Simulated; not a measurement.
# Pd2YbSi2, PBE: a self-consistent calculation at fixed positions

Program: an electronic-structure code (development build), plane waves with its own PAW datasets. The cell is strained, with displaced atoms. It was generated, and needn't be a real material.

## Input

Lengths are in Å, energies in eV and positions fractional. Keys for the starting density, mixing and convergence are left out.

```yaml
crystal:
  lattice:
    - [-0.009714, 4.093579, -0.016748]
    - [4.173348, -0.009714, 0.037179]
    - [2.037029, 2.062108, -4.976033]
  atoms:
    - { symbol: Pd, position: [0.714325, 0.28743, 0.501595] }
    - { symbol: Pd, position: [0.242513, 0.783938, 0.494945] }
    - { symbol: Yb, position: [0.962103, 0.007549, 0.035475] }
    - { symbol: Si, position: [0.346531, 0.349491, 0.260044] }
    - { symbol: Si, position: [0.634599, 0.62685, 0.719821] }
kpoints:
  mp_grid: { grid: [5, 5, 4], shift: [0.0, 0.5, 0.5] }
magnetization:
  spin_polarized: false
scf:
  occupations: { method: fermi_dirac }
  lower_state_search: "off"
hamiltonian:
  pseudopotentials: { kind: paw }
  xc: pbe
basis:
  ecutwfc: 420
```

## Result

- Free energy: -29015.5281 eV per cell, -5803.1056 eV per atom (its zero depends on the PAW datasets)
- Energy extrapolated to zero smearing: -29015.4486 eV per cell
- Valence electrons: 68
- k-points at the start of the run: 50
- Spin: not polarised

Electrons near each atom are the smooth valence density's integral over a sphere (radii in Å: Pd 1.40, Yb 1.40, Si 1.40). The spheres may overlap, only waves up to 11 Å⁻¹ are summed, and the values aren't ionic charges.

| Atom | Electrons |
|---|---|
| Pd 1 | 17.76 |
| Pd 2 | 17.75 |
| Yb 3 | 22.01 |
| Si 4 | 3.82 |
| Si 5 | 3.93 |

Long-wave Fourier components of the smooth valence density, as its integral over the cell times exp(-iG·r), in electrons:

| h k l | d, Å | Re | Im |
|---|---|---|---|
| 0 0 1 | 4.986 | -11.1 | -4.90 |
| 0 1 0 | 3.874 | 16.0 | -1.01 |
| 0 1 1 | 3.825 | 16.3 | -5.51 |
| 1 0 1 | 3.797 | 17.8 | 0.23 |
| 1 0 0 | 3.776 | 13.3 | 3.90 |
| 1 -1 0 | 2.929 | -3.78 | -3.56 |
| 1 1 1 | 2.916 | -4.64 | 1.69 |
| 0 1 -1 | 2.623 | 15.7 | 2.71 |
| 1 0 2 | 2.591 | 14.6 | -3.04 |
| 0 1 2 | 2.577 | 13.0 | -6.59 |
| 1 0 -1 | 2.570 | 16.5 | 6.86 |
| 1 -1 1 | 2.546 | 33.1 | 8.20 |
| 1 1 0 | 2.524 | 33.8 | 0.94 |
| 1 1 2 | 2.509 | 33.7 | -5.05 |

This state isn't known to be the ground state.
